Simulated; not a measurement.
# Li3BrPt, r2SCAN: a self-consistent calculation at fixed positions

Program: an electronic-structure code (development build), plane waves with its own PAW datasets. The cell is a known structure type with other elements put in, at an estimated volume. It was generated, and needn't be a real material.

## Input

Lengths are in Å, energies in eV and positions fractional. Keys for the starting density, mixing and convergence are left out.

```yaml
crystal:
  lattice:
    - [4.207426, 0.0, 0.0]
    - [0.0, 4.207426, 0.0]
    - [0.0, 0.0, 4.207426]
  atoms:
    - { symbol: Li, position: [0.5, 0.0, 0.0] }
    - { symbol: Li, position: [0.0, 0.5, 0.0] }
    - { symbol: Li, position: [0.0, 0.0, 0.5] }
    - { symbol: Br, position: [0.5, 0.5, 0.5] }
    - { symbol: Pt, position: [0.0, 0.0, 0.0] }
kpoints:
  mp_grid: { grid: [4, 4, 4], shift: [0.5, 0.5, 0.5] }
magnetization:
  spin_polarized: false
scf:
  occupations: { method: gaussian, width: 0.0599 }
  lower_state_search: "off"
hamiltonian:
  pseudopotentials: { kind: paw }
  xc: r2scan
basis:
  ecutwfc: 500
```

## Result

- Free energy: -15946.4262 eV per cell, -3189.2852 eV per atom (its zero depends on the PAW datasets)
- Energy extrapolated to zero smearing: -15946.4262 eV per cell
- Valence electrons: 34
- k-points at the start of the run: 4
- Spin: not polarised

Electrons near each atom are the smooth valence density's integral over a sphere (radii in Å: Li 1.40, Br 1.40, Pt 1.40). The spheres may overlap, only waves up to 11 Å⁻¹ are summed, and the values aren't ionic charges.

| Atom | Electrons |
|---|---|
| Li 1 | 3.88 |
| Li 2 | 3.88 |
| Li 3 | 3.88 |
| Br 4 | 6.08 |
| Pt 5 | 17.51 |

Long-wave Fourier components of the smooth valence density, as its integral over the cell times exp(-iG·r), in electrons:

| h k l | d, Å | Re | Im |
|---|---|---|---|
| 0 0 1 | 4.207 | 11.8 | 0.00 |
| 0 1 0 | 4.207 | 11.8 | 0.00 |
| 1 0 0 | 4.207 | 11.8 | 0.00 |
| 0 1 1 | 2.975 | 12.0 | 0.00 |
| 0 1 -1 | 2.975 | 12.0 | 0.00 |
| 1 0 1 | 2.975 | 12.0 | 0.00 |
| 1 0 -1 | 2.975 | 12.0 | 0.00 |
| 1 1 0 | 2.975 | 12.0 | 0.00 |
| 1 -1 0 | 2.975 | 12.0 | 0.00 |
| 1 1 1 | 2.429 | 2.01 | 0.00 |
| 1 1 -1 | 2.429 | 2.01 | 0.00 |
| 1 -1 1 | 2.429 | 2.01 | 0.00 |
| 1 -1 -1 | 2.429 | 2.01 | 0.00 |
| 0 0 2 | 2.104 | 12.6 | 0.00 |

This state isn't known to be the ground state.
